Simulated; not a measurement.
# Os4As8, a composed functional: a self-consistent calculation at fixed positions

Program: an electronic-structure code (development build), plane waves with its own PAW datasets. The cell is strained, with displaced atoms. It was generated, and needn't be a real material.

## Input

Lengths are in Å, energies in eV and positions fractional. Keys for the starting density, mixing and convergence are left out.

```yaml
crystal:
  lattice:
    - [5.399754, -0.061447, -0.114286]
    - [-0.070184, 6.155698, -0.023027]
    - [-0.126596, -0.022332, 5.984779]
  atoms:
    - { symbol: Os, position: [0.018891, 0.012829, 0.006517] }
    - { symbol: Os, position: [0.99195, 0.003541, 0.486557] }
    - { symbol: Os, position: [0.536152, 0.494263, 0.231589] }
    - { symbol: Os, position: [0.528536, 0.509403, 0.760339] }
    - { symbol: As, position: [0.160903, 0.392819, 0.021225] }
    - { symbol: As, position: [0.159038, 0.379016, 0.503914] }
    - { symbol: As, position: [0.843471, 0.636497, 0.988557] }
    - { symbol: As, position: [0.812009, 0.634402, 0.514253] }
    - { symbol: As, position: [0.704315, 0.143464, 0.238276] }
    - { symbol: As, position: [0.658957, 0.136589, 0.763276] }
    - { symbol: As, position: [0.34577, 0.881983, 0.276943] }
    - { symbol: As, position: [0.293675, 0.855621, 0.772259] }
kpoints:
  mp_grid: { grid: [4, 3, 3], shift: [0.0, 0.0, 0.0] }
magnetization:
  spin_polarized: false
scf:
  occupations: { method: fermi_dirac }
  lower_state_search: "off"
hamiltonian:
  pseudopotentials: { kind: paw }
  xc: { exchange: rpw86, correlation: pbe }
basis:
  ecutwfc: 420
```

## Result

- Free energy: -84946.8151 eV per cell, -7078.9013 eV per atom (its zero depends on the PAW datasets)
- Energy extrapolated to zero smearing: -84946.7925 eV per cell
- Valence electrons: 184
- k-points at the start of the run: 19
- Spin: not polarised

Electrons near each atom are the smooth valence density's integral over a sphere (radii in Å: Os 1.40, As 1.40). The spheres may overlap, only waves up to 11 Å⁻¹ are summed, and the values aren't ionic charges.

| Atom | Electrons |
|---|---|
| Os 1 | 15.29 |
| Os 2 | 15.22 |
| Os 3 | 15.23 |
| Os 4 | 15.33 |
| As 5 | 14.50 |
| As 6 | 14.25 |
| As 7 | 14.79 |
| As 8 | 14.71 |
| As 9 | 14.74 |
| As 10 | 14.31 |
| As 11 | 14.32 |
| As 12 | 14.48 |

Long-wave Fourier components of the smooth valence density, as the integral over the cell of the density times exp(-iG·r), in electrons:

| h k l | d, Å | Re | Im |
|---|---|---|---|
| 0 1 0 | 6.154 | -2.62 | 0.40 |
| 0 0 1 | 5.981 | 4.12 | -0.94 |
| 1 0 0 | 5.395 | 4.88 | 5.58 |
| 0 1 -1 | 4.307 | 3.22 | 1.57 |
| 0 1 1 | 4.272 | -7.05 | -4.04 |
| 1 -1 0 | 4.104 | 12.9 | -3.85 |
| 1 0 -1 | 4.093 | -1.14 | 0.14 |
| 1 1 0 | 4.011 | 18.7 | -5.86 |
| 1 0 1 | 3.924 | 0.49 | -1.90 |
| 1 -1 -1 | 3.427 | -7.59 | -1.37 |
| 1 1 -1 | 3.390 | 4.99 | 2.83 |
| 1 -1 1 | 3.342 | 3.48 | -2.56 |
| 1 1 1 | 3.276 | 0.67 | 2.30 |
| 0 2 0 | 3.077 | 31.7 | -2.43 |

This state isn't known to be the ground state.
